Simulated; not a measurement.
# Ho2Ni2O2P2, r2SCAN: a self-consistent calculation at fixed positions

Program: an electronic-structure code (development build), plane waves with its own PAW datasets. The cell is a known structure type with other elements put in, at an estimated volume. It was generated, and needn't be a real material.

## Input

Lengths are in Å, energies in eV and positions fractional. Keys for the starting density, mixing and convergence are left out.

```yaml
crystal:
  lattice:
    - [3.94833887, 0.0, 0.0]
    - [0.0, 3.94833887, 0.0]
    - [0.0, 0.0, 7.90428979]
  atoms:
    - { symbol: Ho, position: [0.25, 0.25, 0.1531] }
    - { symbol: Ho, position: [0.75, 0.75, 0.8469] }
    - { symbol: Ni, position: [0.75, 0.25, 0.5] }
    - { symbol: Ni, position: [0.25, 0.75, 0.5] }
    - { symbol: O, position: [0.75, 0.25, 0.0] }
    - { symbol: O, position: [0.25, 0.75, 0.0] }
    - { symbol: P, position: [0.25, 0.25, 0.626] }
    - { symbol: P, position: [0.75, 0.75, 0.374] }
kpoints:
  mp_grid: { grid: [5, 5, 3], shift: [0.5, 0.5, 0.5] }
magnetization:
  spin_polarized: true
scf:
  occupations: { method: fermi_dirac }
hamiltonian:
  pseudopotentials: { kind: paw }
  xc: r2scan
basis:
  ecutwfc: 500
```

## Result

- Free energy: -37021.3109 eV per cell, -4627.6639 eV per atom (its zero depends on the PAW datasets)
- Energy extrapolated to zero smearing: -37021.2632 eV per cell
- Valence electrons: 100
- k-points at the start of the run: 38 (the crystal's symmetry wasn't imposed)
- Spin: collinear
- Total spin moment of the cell: about 7.9 μB

Electrons near each atom are the smooth valence density's integral over a sphere (radii in Å: Ho 1.40, Ni 1.38, O 0.95, P 1.39). The spheres may overlap, only waves up to 11 Å⁻¹ are summed, and the values aren't ionic charges. The spin moments are the program's own, from other spheres that don't overlap.

| Atom | Electrons | Spin moment, μB |
|---|---|---|
| Ho 1 | 18.73 | 3.91 |
| Ho 2 | 18.73 | 3.91 |
| Ni 3 | 18.21 | -0.01 |
| Ni 4 | 18.21 | -0.01 |
| O 5 | 5.72 | 0.01 |
| O 6 | 5.72 | 0.01 |
| P 7 | 4.95 | 0.00 |
| P 8 | 4.95 | 0.00 |

Long-wave Fourier components of the smooth valence density, as its integral over the cell times exp(-iG·r), in electrons:

| h k l | d, Å | Re | Im |
|---|---|---|---|
| 0 0 1 | 7.904 | -6.72 | 0.00 |
| 0 0 2 | 3.952 | 29.9 | 0.00 |
| 0 1 1 | 3.532 | -20.8 | 0.00 |
| 0 1 -1 | 3.532 | 20.8 | 0.00 |
| 1 0 1 | 3.532 | -20.8 | 0.00 |
| 1 0 -1 | 3.532 | 20.8 | 0.00 |
| 0 1 2 | 2.793 | -26.9 | 0.00 |
| 0 1 -2 | 2.793 | 26.9 | 0.00 |
| 1 0 2 | 2.793 | -26.9 | 0.00 |
| 1 0 -2 | 2.793 | 26.9 | 0.00 |
| 1 1 0 | 2.792 | 6.57 | 0.00 |
| 1 -1 0 | 2.792 | -6.56 | 0.00 |
| 0 0 3 | 2.635 | -38.8 | 0.00 |
| 1 1 1 | 2.632 | -29.3 | 0.00 |

This state isn't known to be the ground state. An open f shell has many self-consistent states, and a run often ends in a higher one.
